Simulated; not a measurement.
# As2Pd2SrEuSe, PBE: a self-consistent calculation at fixed positions

Program: an electronic-structure code (development build), plane waves with its own PAW datasets. The cell is a stack of two films. It was generated, and needn't be a real material.

## Input

Lengths are in Å, energies in eV and positions fractional. Keys for the starting density, mixing and convergence are left out.

```yaml
crystal:
  lattice:
    - [4.839299, -0.117581, 0.028265]
    - [1.889036, -3.869675, 0.052108]
    - [0.045388, -0.087309, 7.873879]
  atoms:
    - { symbol: As, position: [0.601736, 0.763282, 0.129477] }
    - { symbol: As, position: [0.208387, 0.941822, 0.2875] }
    - { symbol: Pd, position: [0.975085, 0.542337, 0.342528], spin: 1.0 }
    - { symbol: Pd, position: [0.783225, 0.170261, 0.071434], spin: 1.0 }
    - { symbol: Sr, position: [0.552829, 0.237817, 0.506263] }
    - { symbol: Eu, position: [0.231456, 0.543263, 0.892831], spin: 7.0 }
    - { symbol: Se, position: [0.590365, 0.809605, 0.728257] }
kpoints:
  mp_grid: { grid: [4, 5, 3], shift: [0.0, 0.5, 0.5] }
magnetization:
  spin_polarized: true
scf:
  occupations: { method: fermi_dirac, width: 0.024 }
  lower_state_search: "off"
hamiltonian:
  pseudopotentials: { kind: paw }
  xc: pbe
basis:
  ecutwfc: 420
```

## Result

- Free energy: -41440.2071 eV per cell, -5920.0296 eV per atom (its zero depends on the PAW datasets)
- Energy extrapolated to zero smearing: -41440.2051 eV per cell
- Valence electrons: 109
- k-points at the start of the run: 31
- Spin: collinear
- Total spin moment of the cell: about 7.1 μB

Electrons near each atom are the smooth valence density's integral over a sphere (radii in Å: As 1.40, Pd 1.40, Sr 1.40, Eu 1.40, Se 1.40). The spheres may overlap, only waves up to 11 Å⁻¹ are summed, and the values aren't ionic charges. The spin moments are the program's own, from other spheres that don't overlap.

| Atom | Electrons | Spin moment, μB |
|---|---|---|
| As 1 | 14.91 | 0.00 |
| As 2 | 14.70 | 0.01 |
| Pd 3 | 17.65 | 0.01 |
| Pd 4 | 17.67 | -0.01 |
| Sr 5 | 8.35 | 0.01 |
| Eu 6 | 14.93 | 6.67 |
| Se 7 | 15.29 | -0.03 |

Long-wave Fourier components of the smooth valence density, as its integral over the cell times exp(-iG·r), in electrons:

| h k l | d, Å | Re | Im |
|---|---|---|---|
| 0 0 1 | 7.872 | 13.5 | -20.3 |
| 1 0 0 | 4.297 | -5.26 | 8.73 |
| 0 0 2 | 3.936 | -11.3 | 3.27 |
| 1 1 0 | 3.876 | -8.22 | -2.57 |
| 0 1 0 | 3.822 | -1.10 | 16.0 |
| 1 0 1 | 3.773 | -1.73 | -12.1 |
| 1 0 -1 | 3.771 | -5.91 | 24.7 |
| 1 1 1 | 3.509 | 1.34 | -0.91 |
| 0 1 1 | 3.468 | -1.59 | -4.35 |
| 1 1 -1 | 3.447 | 24.7 | 7.28 |
| 0 1 -1 | 3.409 | 4.39 | 5.63 |
| 1 0 2 | 2.903 | 28.0 | 29.6 |
| 1 0 -2 | 2.902 | -28.2 | -13.2 |
| 1 1 2 | 2.793 | 3.38 | 15.0 |

This state isn't known to be the ground state.
